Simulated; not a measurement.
# InCs2Cl6Na, a composed functional: a self-consistent calculation at fixed positions

Program: an electronic-structure code (development build), plane waves with its own PAW datasets. The cell is a slab in vacuum. It was generated, and needn't be a real material.

## Input

Lengths are in Å, energies in eV and positions fractional. Keys for the starting density, mixing and convergence are left out.

```yaml
crystal:
  lattice:
    - [10.240937, 0.0, 0.0]
    - [0.029013, 7.369508, 0.0]
    - [0.0, 0.0, 19.32876631]
  atoms:
    - { symbol: In, position: [0.140787, 0.357275, 0.54231838] }
    - { symbol: Cs, position: [0.889093, 0.839585, 0.53418966] }
    - { symbol: Cs, position: [0.359654, 0.876703, 0.54540512] }
    - { symbol: Cl, position: [0.112425, 0.134646, 0.43975906] }
    - { symbol: Cl, position: [0.890132, 0.387039, 0.54546299] }
    - { symbol: Cl, position: [0.603581, 0.105239, 0.45435299] }
    - { symbol: Cl, position: [0.356196, 0.389045, 0.54394734] }
    - { symbol: Cl, position: [0.649553, 0.67882, 0.44032963] }
    - { symbol: Cl, position: [0.153256, 0.606543, 0.45693264] }
    - { symbol: Na, position: [0.60179, 0.424305, 0.56024095] }
kpoints:
  mp_grid: { grid: [2, 3, 1], shift: [0.0, 0.5, 0.0] }
magnetization:
  spin_polarized: false
scf:
  occupations: { method: fermi_dirac }
  lower_state_search: "off"
hamiltonian:
  pseudopotentials: { kind: paw }
  xc: { exchange: { b88: 0.23, slater: 0.77 }, correlation: lda }
efield:
  axis: 3
  dipole_correction: true
basis:
  ecutwfc: 420
```

## Result

- Free energy: -24460.6873 eV per cell, -2446.0687 eV per atom (its zero depends on the PAW datasets)
- Energy extrapolated to zero smearing: -24460.5978 eV per cell
- Valence electrons: 82
- k-points at the start of the run: 4
- Spin: not polarised

Electrons near each atom are the smooth valence density's integral over a sphere (radii in Å: In 1.40, Cs 1.40, Cl 1.28, Na 1.40). The spheres may overlap, only waves up to 11 Å⁻¹ are summed, and the values aren't ionic charges.

| Atom | Electrons |
|---|---|
| In 1 | 11.54 |
| Cs 2 | 6.67 |
| Cs 3 | 6.66 |
| Cl 4 | 6.11 |
| Cl 5 | 6.14 |
| Cl 6 | 6.05 |
| Cl 7 | 6.30 |
| Cl 8 | 6.05 |
| Cl 9 | 6.18 |
| Na 10 | 8.19 |

Long-wave Fourier components of the smooth valence density, as its integral over the cell times exp(-iG·r), in electrons:

| h k l | d, Å | Re | Im |
|---|---|---|---|
| 0 0 1 | 19.329 | -76.8 | 5.38 |
| 1 0 0 | 10.241 | 2.55 | -6.54 |
| 0 0 2 | 9.664 | 62.6 | -10.0 |
| 1 0 1 | 9.049 | -1.12 | 6.20 |
| 1 0 -1 | 9.049 | -4.16 | 6.40 |
| 0 1 0 | 7.370 | -13.7 | -8.99 |
| 1 0 2 | 7.029 | 0.17 | -5.53 |
| 1 0 -2 | 7.029 | 5.63 | -5.78 |
| 0 1 1 | 6.886 | 16.6 | 2.82 |
| 0 1 -1 | 6.886 | 9.27 | 14.0 |
| 0 0 3 | 6.443 | -42.9 | 13.4 |
| 1 1 0 | 5.993 | -8.50 | -0.85 |
| 1 -1 0 | 5.971 | 5.32 | 5.76 |
| 0 1 2 | 5.860 | -17.4 | 3.41 |

This state isn't known to be the ground state.
